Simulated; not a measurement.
# N2SiF6, a composed functional: a self-consistent calculation at fixed positions

Program: an electronic-structure code (development build), plane waves with its own PAW datasets. The cell is strained, with displaced atoms. It was generated, and needn't be a real material.

## Input

Lengths are in Å, energies in eV and positions fractional. Keys for the starting density, mixing and convergence are left out.

```yaml
crystal:
  lattice:
    - [2.878249, 5.062321, -0.012738]
    - [-2.87782, 5.062073, -0.020077]
    - [0.006086, -0.015709, 4.822303]
  atoms:
    - { symbol: "N", position: [0.344484, 0.321344, 0.337892] }
    - { symbol: "N", position: [0.664757, 0.661271, 0.679214] }
    - { symbol: Si, position: [0.005545, 0.99593, 0.006179] }
    - { symbol: F, position: [0.146943, 0.716114, 0.805029] }
    - { symbol: F, position: [0.140488, 0.118826, 0.809986] }
    - { symbol: F, position: [0.72258, 0.132763, 0.800013] }
    - { symbol: F, position: [0.871994, 0.27193, 0.186314] }
    - { symbol: F, position: [0.276802, 0.860669, 0.199877] }
    - { symbol: F, position: [0.871193, 0.855141, 0.188956] }
kpoints:
  mp_grid: { grid: [4, 4, 4], shift: [0.5, 0.5, 0.5] }
magnetization:
  spin_polarized: false
scf:
  occupations: { method: fermi_dirac }
  lower_state_search: "off"
hamiltonian:
  pseudopotentials: { kind: paw }
  xc: { exchange: slater, correlation: lyp }
basis:
  ecutwfc: 420
```

## Result

- Free energy: -6025.8759 eV per cell, -669.5418 eV per atom (its zero depends on the PAW datasets)
- Energy extrapolated to zero smearing: -6025.5208 eV per cell
- Valence electrons: 56
- k-points at the start of the run: 32
- Spin: not polarised

Electrons near each atom are the smooth valence density's integral over a sphere (radii in Å: N 1.02, Si 1.40, F 0.96). The spheres may overlap, only waves up to 11 Å⁻¹ are summed, and the values aren't ionic charges.

| Atom | Electrons |
|---|---|
| N 1 | 3.76 |
| N 2 | 3.76 |
| Si 3 | 8.90 |
| F 4 | 6.64 |
| F 5 | 6.70 |
| F 6 | 6.62 |
| F 7 | 6.69 |
| F 8 | 6.68 |
| F 9 | 6.67 |

Long-wave Fourier components of the smooth valence density, as its integral over the cell times exp(-iG·r), in electrons:

| h k l | d, Å | Re | Im |
|---|---|---|---|
| 1 1 0 | 5.062 | 13.3 | -0.19 |
| 1 0 0 | 5.004 | 12.6 | -0.77 |
| 0 1 0 | 5.004 | 13.2 | 0.64 |
| 0 0 1 | 4.822 | 11.7 | 0.25 |
| 1 1 -1 | 3.503 | 8.39 | -1.01 |
| 0 1 -1 | 3.482 | 6.66 | 0.38 |
| 1 1 1 | 3.480 | 6.10 | 0.05 |
| 1 0 -1 | 3.474 | 7.35 | 0.86 |
| 1 0 1 | 3.471 | 8.41 | -0.58 |
| 0 1 1 | 3.463 | 7.78 | 0.38 |
| 2 1 0 | 2.911 | -0.80 | -1.24 |
| 1 2 0 | 2.911 | -0.62 | -0.32 |
| 1 -1 0 | 2.878 | -1.18 | -0.72 |
| 2 2 0 | 2.531 | -15.4 | -1.05 |

This state isn't known to be the ground state.
